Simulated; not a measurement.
# Si2O8Cr4, RPBE: a self-consistent calculation at fixed positions

Program: an electronic-structure code (development build), plane waves with its own PAW datasets. The cell is a known structure type with other elements put in, at an estimated volume. It was generated, and needn't be a real material.

## Input

Lengths are in Å, energies in eV and positions fractional. Keys for the starting density, mixing and convergence are left out.

```yaml
crystal:
  lattice:
    - [-2.9797927, 2.9797927, 4.20607998]
    - [2.9797927, -2.9797927, 4.20607998]
    - [2.9797927, 2.9797927, -4.20607998]
  atoms:
    - { symbol: Si, position: [0.875, 0.125, 0.75] }
    - { symbol: Si, position: [0.125, 0.875, 0.25] }
    - { symbol: O, position: [0.2598, 0.7415, 0.5183] }
    - { symbol: O, position: [0.7415, 0.7232, 0.4817] }
    - { symbol: O, position: [0.7232, 0.7415, 0.9817] }
    - { symbol: O, position: [0.7415, 0.2598, 0.0183] }
    - { symbol: O, position: [0.7402, 0.2585, 0.4817] }
    - { symbol: O, position: [0.2585, 0.7402, 0.9817] }
    - { symbol: O, position: [0.2768, 0.2585, 0.0183] }
    - { symbol: O, position: [0.2585, 0.2768, 0.5183] }
    - { symbol: Cr, position: [0.5, 0.5, 0.0] }
    - { symbol: Cr, position: [0.5, 0.0, 0.0] }
    - { symbol: Cr, position: [0.0, 0.5, 0.5] }
    - { symbol: Cr, position: [0.5, 0.5, 0.5] }
kpoints:
  mp_grid: { grid: [4, 4, 4], shift: [0.5, 0.5, 0.5] }
magnetization:
  spin_polarized: false
scf:
  occupations: { method: fermi_dirac }
  lower_state_search: "off"
hamiltonian:
  pseudopotentials: { kind: paw }
  xc: rpbe
basis:
  ecutwfc: 420
```

## Result

- Free energy: -19358.6420 eV per cell, -1382.7601 eV per atom (its zero depends on the PAW datasets)
- Energy extrapolated to zero smearing: -19358.3921 eV per cell
- Valence electrons: 112
- k-points at the start of the run: 11
- Spin: not polarised

Electrons near each atom are the smooth valence density's integral over a sphere (radii in Å: Si 1.40, O 0.95, Cr 1.40). The spheres may overlap, only waves up to 11 Å⁻¹ are summed, and the values aren't ionic charges.

| Atom | Electrons |
|---|---|
| Si 1 | 3.66 |
| Si 2 | 3.66 |
| O 3 | 5.72 |
| O 4 | 5.72 |
| O 5 | 5.72 |
| O 6 | 5.72 |
| O 7 | 5.72 |
| O 8 | 5.72 |
| O 9 | 5.72 |
| O 10 | 5.72 |
| Cr 11 | 13.93 |
| Cr 12 | 13.93 |
| Cr 13 | 13.93 |
| Cr 14 | 13.93 |

Long-wave Fourier components of the smooth valence density, as its integral over the cell times exp(-iG·r), in electrons:

| h k l | d, Å | Re | Im |
|---|---|---|---|
| 0 1 0 | 4.863 | -23.8 | 0.00 |
| 0 1 -1 | 4.863 | 23.8 | 0.00 |
| 1 0 0 | 4.863 | -23.8 | 0.00 |
| 1 0 -1 | 4.863 | -23.8 | 0.00 |
| 1 -1 1 | 2.980 | -2.24 | 0.00 |
| 1 -1 -1 | 2.980 | 2.24 | 0.00 |
| 0 2 -1 | 2.977 | -2.20 | 0.00 |
| 1 1 0 | 2.977 | 2.20 | 0.00 |
| 1 1 -2 | 2.977 | -2.20 | 0.00 |
| 2 0 -1 | 2.977 | 2.20 | 0.00 |
| 0 1 1 | 2.541 | 16.4 | 0.00 |
| 0 1 -2 | 2.541 | -16.4 | 0.00 |
| 1 0 1 | 2.541 | -16.4 | 0.00 |
| 1 0 -2 | 2.541 | -16.4 | 0.00 |

This state isn't known to be the ground state.
